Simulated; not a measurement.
# Ni5Gd, PBE: a self-consistent calculation at fixed positions

Program: an electronic-structure code (development build), plane waves with its own PAW datasets. The cell is a known structure type with other elements put in, at an estimated volume. It was generated, and needn't be a real material.

## Input

Lengths are in Å, energies in eV and positions fractional. Keys for the starting density, mixing and convergence are left out.

```yaml
crystal:
  lattice:
    - [2.410303, 4.174762, 0.0]
    - [-2.410303, 4.174762, 0.0]
    - [0.0, 0.0, 4.026969]
  atoms:
    - { symbol: Ni, position: [0.5, 0.5, 0.5] }
    - { symbol: Ni, position: [0.5, 0.0, 0.5] }
    - { symbol: Ni, position: [0.0, 0.5, 0.5] }
    - { symbol: Ni, position: [0.3333, 0.3334, 0.0] }
    - { symbol: Ni, position: [0.6666, 0.6667, 0.0] }
    - { symbol: Gd, position: [0.0, 0.0, 0.0] }
kpoints:
  mp_grid: { grid: [4, 4, 5], shift: [0.0, 0.0, 0.5] }
magnetization:
  spin_polarized: false
scf:
  occupations: { method: fermi_dirac }
  lower_state_search: "off"
hamiltonian:
  pseudopotentials: { kind: paw }
  xc: pbe
basis:
  ecutwfc: 420
```

## Result

- Free energy: -38525.4929 eV per cell, -6420.9155 eV per atom (its zero depends on the PAW datasets)
- Energy extrapolated to zero smearing: -38524.9551 eV per cell
- Valence electrons: 108
- k-points at the start of the run: 21
- Spin: not polarised

Electrons near each atom are the smooth valence density's integral over a sphere (radii in Å: Ni 1.38, Gd 1.40). The spheres may overlap, only waves up to 11 Å⁻¹ are summed, and the values aren't ionic charges.

| Atom | Electrons |
|---|---|
| Ni 1 | 17.95 |
| Ni 2 | 17.95 |
| Ni 3 | 17.95 |
| Ni 4 | 17.93 |
| Ni 5 | 17.93 |
| Gd 6 | 15.97 |

Long-wave Fourier components of the smooth valence density, as its integral over the cell times exp(-iG·r), in electrons:

| h k l | d, Å | Re | Im |
|---|---|---|---|
| 0 1 0 | 4.175 | -17.7 | 0.00 |
| 1 0 0 | 4.175 | -17.7 | 0.00 |
| 1 1 0 | 4.175 | -17.6 | 0.00 |
| 0 0 1 | 4.027 | -2.26 | 0.00 |
| 0 1 1 | 2.898 | 10.2 | 0.00 |
| 0 1 -1 | 2.898 | 10.2 | 0.00 |
| 1 0 1 | 2.898 | 10.2 | 0.00 |
| 1 0 -1 | 2.898 | 10.2 | 0.00 |
| 1 1 1 | 2.898 | 10.2 | 0.00 |
| 1 1 -1 | 2.898 | 10.2 | 0.00 |
| 1 -1 0 | 2.410 | 20.4 | 0.02 |
| 1 2 0 | 2.410 | 20.4 | -0.01 |
| 2 1 0 | 2.410 | 20.4 | 0.01 |
| 0 2 0 | 2.087 | 28.6 | 0.01 |

This state isn't known to be the ground state.
